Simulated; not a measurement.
# Zr2Br2, a composed functional: a self-consistent calculation at fixed positions

Program: an electronic-structure code (development build), plane waves with its own PAW datasets. The cell is strained, with displaced atoms. It was generated, and needn't be a real material.

## Input

Lengths are in Å, energies in eV and positions fractional. Keys for the starting density, mixing and convergence are left out.

```yaml
crystal:
  lattice:
    - [3.535164, 4.0e-05, -0.001467]
    - [-1.767547, 3.061476, 0.000488]
    - [-1.771489, 1.019721, 9.453923]
  atoms:
    - { symbol: Zr, position: [0.186227, 0.795845, 0.612024] }
    - { symbol: Zr, position: [0.728769, 0.060283, 0.396836] }
    - { symbol: Br, position: [0.457686, 0.622269, 0.189868] }
    - { symbol: Br, position: [0.57738, 0.436554, 0.785606] }
kpoints:
  mp_grid: { grid: [6, 6, 2], shift: [0.0, 0.0, 0.5] }
magnetization:
  spin_polarized: false
scf:
  occupations: { method: fermi_dirac }
  lower_state_search: "off"
hamiltonian:
  pseudopotentials: { kind: paw }
  xc: { exchange: r2scan, correlation: pbesol }
basis:
  ecutwfc: 500
```

## Result

- Free energy: -14005.5770 eV per cell, -3501.3942 eV per atom (its zero depends on the PAW datasets)
- Energy extrapolated to zero smearing: -14005.5614 eV per cell
- Valence electrons: 38
- k-points at the start of the run: 36
- Spin: not polarised

Electrons near each atom are the smooth valence density's integral over a sphere (radii in Å: Zr 1.40, Br 1.40). The spheres may overlap, only waves up to 11 Å⁻¹ are summed, and the values aren't ionic charges.

| Atom | Electrons |
|---|---|
| Zr 1 | 10.21 |
| Zr 2 | 10.07 |
| Br 3 | 6.24 |
| Br 4 | 6.34 |

Long-wave Fourier components of the smooth valence density, as its integral over the cell times exp(-iG·r), in electrons:

| h k l | d, Å | Re | Im |
|---|---|---|---|
| 0 0 1 | 9.453 | -13.4 | 0.76 |
| 0 0 2 | 4.727 | -3.91 | -1.55 |
| 0 0 3 | 3.151 | 0.52 | -1.53 |
| 1 -1 -1 | 3.044 | -3.28 | -0.01 |
| 0 1 0 | 3.044 | 2.42 | 4.52 |
| 1 0 0 | 3.044 | -3.86 | 1.03 |
| 1 0 -1 | 2.993 | -7.69 | -2.55 |
| 0 1 1 | 2.992 | -8.89 | -4.96 |
| 1 -1 0 | 2.992 | -4.13 | 1.61 |
| 1 -1 -2 | 2.811 | 1.70 | -0.51 |
| 0 1 -1 | 2.811 | -4.46 | 0.61 |
| 1 0 1 | 2.810 | 2.21 | 1.44 |
| 1 0 -2 | 2.695 | 14.0 | 2.07 |
| 0 1 2 | 2.694 | 12.7 | 3.19 |

This state isn't known to be the ground state.
